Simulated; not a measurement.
# Y2S2, Hartree-Fock: a self-consistent calculation at fixed positions

Program: an electronic-structure code (development build), plane waves with its own PAW datasets. The cell is strained, with displaced atoms. It was generated, and needn't be a real material.

## Input

Lengths are in Å, energies in eV and positions fractional. Keys for the starting density, mixing and convergence are left out.

```yaml
crystal:
  lattice:
    - [-2.86042, 5.537087, 2.807575]
    - [2.723493, -0.036531, 2.743709]
    - [2.691042, 2.685895, -0.004081]
  atoms:
    - { symbol: "Y", position: [0.172798, 0.805691, 0.512185] }
    - { symbol: "Y", position: [0.752969, 0.279415, 0.405621] }
    - { symbol: S, position: [0.023315, 0.083384, 0.927699] }
    - { symbol: S, position: [0.51237, 0.46362, 0.946953] }
kpoints:
  mp_grid: { grid: [2, 3, 4], shift: [0, 0, 0] }
magnetization:
  spin_polarized: false
scf:
  occupations: { method: fermi_dirac }
hamiltonian:
  pseudopotentials: { kind: paw }
  xc: hf
basis:
  ecutwfc: 420
```

## Result

The hybrid ran on the mesh above. Its free energy and density were then corrected to a 3×5×6 mesh, by adding the change that a PBE run showed between the two meshes.

- Free energy: -9391.1497 eV per cell, -2347.7874 eV per atom (its zero depends on the PAW datasets)
- Valence electrons: 34
- k-points at the start of the run: 14
- Spin: not polarised

Electrons near each atom are the smooth valence density's integral over a sphere (radii in Å: Y 1.40, S 1.32). The spheres may overlap, only waves up to 11 Å⁻¹ are summed, and the values aren't ionic charges.

| Atom | Electrons |
|---|---|
| Y 1 | 9.13 |
| Y 2 | 8.87 |
| S 3 | 5.92 |
| S 4 | 5.58 |

Long-wave Fourier components of the smooth valence density, as its integral over the cell times exp(-iG·r), in electrons:

| h k l | d, Å | Re | Im |
|---|---|---|---|
| 1 0 0 | 6.470 | 4.36 | 0.71 |
| 0 1 0 | 3.316 | 0.51 | -2.51 |
| 0 1 1 | 3.265 | -4.30 | -1.93 |
| 1 0 1 | 3.264 | 0.62 | 0.65 |
| 2 0 0 | 3.235 | -2.78 | -5.83 |
| 1 -1 0 | 3.185 | -3.51 | -4.99 |
| 0 0 1 | 3.135 | -4.59 | -0.30 |
| 1 1 1 | 3.129 | -5.07 | -1.75 |
| 1 1 0 | 2.761 | 13.4 | -1.39 |
| 1 -1 -1 | 2.740 | 11.0 | 0.20 |
| 2 0 1 | 2.735 | 11.3 | 6.80 |
| 2 -1 0 | 2.549 | -3.29 | -1.97 |
| 1 0 -1 | 2.520 | -4.73 | -0.29 |
| 2 1 1 | 2.513 | -0.47 | -1.81 |

This state isn't known to be the ground state.
